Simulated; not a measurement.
# Ir6Hf2B7, a composed functional: a self-consistent calculation at fixed positions

Program: an electronic-structure code (development build), plane waves with its own PAW datasets. The cell is a crystal's, with a point defect. It was generated, and needn't be a real material.

## Input

Lengths are in Å, energies in eV and positions fractional. Keys for the starting density, mixing and convergence are left out.

```yaml
crystal:
  lattice:
    - [7.127322, -0.275174, -0.026348]
    - [-3.801969, 6.622361, 0.009741]
    - [-0.012172, -0.001831, 3.302718]
  atoms:
    - { symbol: Ir, position: [0.084684, 0.346675, 0.261136] }
    - { symbol: Ir, position: [0.75844, 0.078365, 0.758495] }
    - { symbol: Ir, position: [0.653074, 0.736483, 0.237763] }
    - { symbol: Ir, position: [0.93251, 0.679998, 0.76494] }
    - { symbol: Ir, position: [0.270849, 0.930623, 0.267228] }
    - { symbol: Ir, position: [0.31405, 0.248521, 0.727043] }
    - { symbol: Hf, position: [0.316313, 0.654251, 0.748465] }
    - { symbol: Hf, position: [0.657433, 0.338083, 0.26508] }
    - { symbol: B, position: [0.985008, 0.998589, 0.983719] }
    - { symbol: B, position: [0.991189, 0.002215, 0.503528] }
    - { symbol: B, position: [0.408149, 0.43883, 0.2552] }
    - { symbol: B, position: [0.979625, 0.399579, 0.727295] }
    - { symbol: B, position: [0.546486, 0.947233, 0.272757] }
    - { symbol: B, position: [0.611792, 0.573717, 0.745096] }
    - { symbol: B, position: [0.052412, 0.585835, 0.268707] }
kpoints:
  mp_grid: { grid: [3, 3, 5], shift: [0.5, 0.5, 0.5] }
magnetization:
  spin_polarized: false
scf:
  occupations: { method: fermi_dirac }
  lower_state_search: "off"
hamiltonian:
  pseudopotentials: { kind: paw }
  xc: { exchange: { pbe: 0.21, rpw86: 0.79 }, correlation: lyp }
basis:
  ecutwfc: 420
```

## Result

- Free energy: -104524.0125 eV per cell, -6968.2675 eV per atom (its zero depends on the PAW datasets)
- Energy extrapolated to zero smearing: -104523.9361 eV per cell
- Valence electrons: 175
- k-points at the start of the run: 23
- Spin: not polarised

Electrons near each atom are the smooth valence density's integral over a sphere (radii in Å: Ir 1.40, Hf 1.40, B 1.15). The spheres may overlap, only waves up to 11 Å⁻¹ are summed, and the values aren't ionic charges.

| Atom | Electrons |
|---|---|
| Ir 1 | 17.28 |
| Ir 2 | 16.69 |
| Ir 3 | 17.00 |
| Ir 4 | 16.69 |
| Ir 5 | 16.48 |
| Ir 6 | 16.74 |
| Hf 7 | 24.77 |
| Hf 8 | 24.42 |
| B 9 | 3.60 |
| B 10 | 3.59 |
| B 11 | 3.95 |
| B 12 | 4.06 |
| B 13 | 3.76 |
| B 14 | 3.90 |
| B 15 | 3.76 |

Long-wave Fourier components of the smooth valence density, as its integral over the cell times exp(-iG·r), in electrons:

| h k l | d, Å | Re | Im |
|---|---|---|---|
| 0 1 0 | 6.471 | -16.3 | 0.63 |
| 1 -1 0 | 6.441 | -8.18 | 3.51 |
| 1 0 0 | 6.044 | -8.05 | -3.82 |
| 1 -2 0 | 3.818 | 10.8 | 1.22 |
| 1 1 0 | 3.571 | 9.98 | 2.83 |
| 2 -1 0 | 3.556 | 8.44 | 5.48 |
| 0 0 1 | 3.303 | -3.81 | -1.30 |
| 0 2 0 | 3.235 | -25.7 | -0.79 |
| 2 -2 0 | 3.220 | -31.0 | -2.63 |
| 2 0 0 | 3.022 | -29.8 | -3.80 |
| 1 -1 -1 | 2.946 | 19.5 | 0.17 |
| 0 1 -1 | 2.943 | 17.1 | 3.73 |
| 0 1 1 | 2.940 | -16.0 | 4.56 |
| 1 -1 1 | 2.932 | -17.6 | 3.58 |

This state isn't known to be the ground state.
